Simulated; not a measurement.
# PrO3CoHo2As2, r2SCAN: a self-consistent calculation at fixed positions

Program: an electronic-structure code (development build), plane waves with its own PAW datasets. The cell is a stack of two films. It was generated, and needn't be a real material.

## Input

Lengths are in Å, energies in eV and positions fractional. Keys for the starting density, mixing and convergence are left out.

```yaml
crystal:
  lattice:
    - [3.922506, 0.086071, -0.006329]
    - [-0.086071, -3.784958, -0.027605]
    - [-0.017015, 0.074219, 10.750262]
  atoms:
    - { symbol: Pr, position: [0.346315, 0.845743, 0.090681] }
    - { symbol: O, position: [0.308585, 0.343109, 0.24199] }
    - { symbol: O, position: [0.828829, 0.339662, 0.083102] }
    - { symbol: O, position: [0.84973, 0.859812, 0.248154] }
    - { symbol: Co, position: [0.829117, 0.393101, 0.241622] }
    - { symbol: Ho, position: [0.823406, 0.975528, 0.521975] }
    - { symbol: Ho, position: [0.359839, 0.462336, 0.805438] }
    - { symbol: As, position: [0.284311, 0.453893, 0.520018] }
    - { symbol: As, position: [0.822673, 0.948089, 0.81606] }
kpoints:
  mp_grid: { grid: [5, 5, 2], shift: [0.0, 0.0, 0.0] }
magnetization:
  spin_polarized: false
scf:
  occupations: { method: fermi_dirac }
  lower_state_search: standard
hamiltonian:
  pseudopotentials: { kind: paw }
  xc: r2scan
basis:
  ecutwfc: 500
```

## Result

- Free energy: -46175.7164 eV per cell, -5130.6352 eV per atom (its zero depends on the PAW datasets)
- Energy extrapolated to zero smearing: -46175.2059 eV per cell
- Valence electrons: 120
- k-points at the start of the run: 26
- Spin: not polarised

Electrons near each atom are the smooth valence density's integral over a sphere (radii in Å: Pr 1.40, O 0.95, Co 1.39, Ho 1.40, As 1.40). The spheres may overlap, only waves up to 11 Å⁻¹ are summed, and the values aren't ionic charges.

| Atom | Electrons |
|---|---|
| Pr 1 | 10.30 |
| O 2 | 5.66 |
| O 3 | 5.70 |
| O 4 | 5.72 |
| Co 5 | 17.97 |
| Ho 6 | 18.99 |
| Ho 7 | 19.05 |
| As 8 | 14.34 |
| As 9 | 14.37 |

Long-wave Fourier components of the smooth valence density, as its integral over the cell times exp(-iG·r), in electrons:

| h k l | d, Å | Re | Im |
|---|---|---|---|
| 0 0 1 | 10.749 | -5.19 | -0.92 |
| 0 0 2 | 5.375 | -12.1 | -2.77 |
| 1 0 0 | 3.920 | 5.58 | 10.9 |
| 0 1 0 | 3.782 | -8.75 | -7.93 |
| 1 0 -1 | 3.687 | -18.1 | 7.61 |
| 1 0 1 | 3.678 | 4.83 | -13.3 |
| 0 1 -1 | 3.584 | 3.25 | -4.25 |
| 0 0 3 | 3.583 | -52.2 | 10.4 |
| 0 1 1 | 3.552 | -11.9 | 7.70 |
| 1 0 -2 | 3.172 | -0.56 | -3.61 |
| 1 0 2 | 3.161 | 0.96 | -9.30 |
| 0 1 -2 | 3.114 | 17.6 | 9.72 |
| 0 1 2 | 3.072 | 16.0 | 5.30 |
| 1 -1 0 | 2.784 | 17.2 | 29.5 |

This state isn't known to be the ground state.
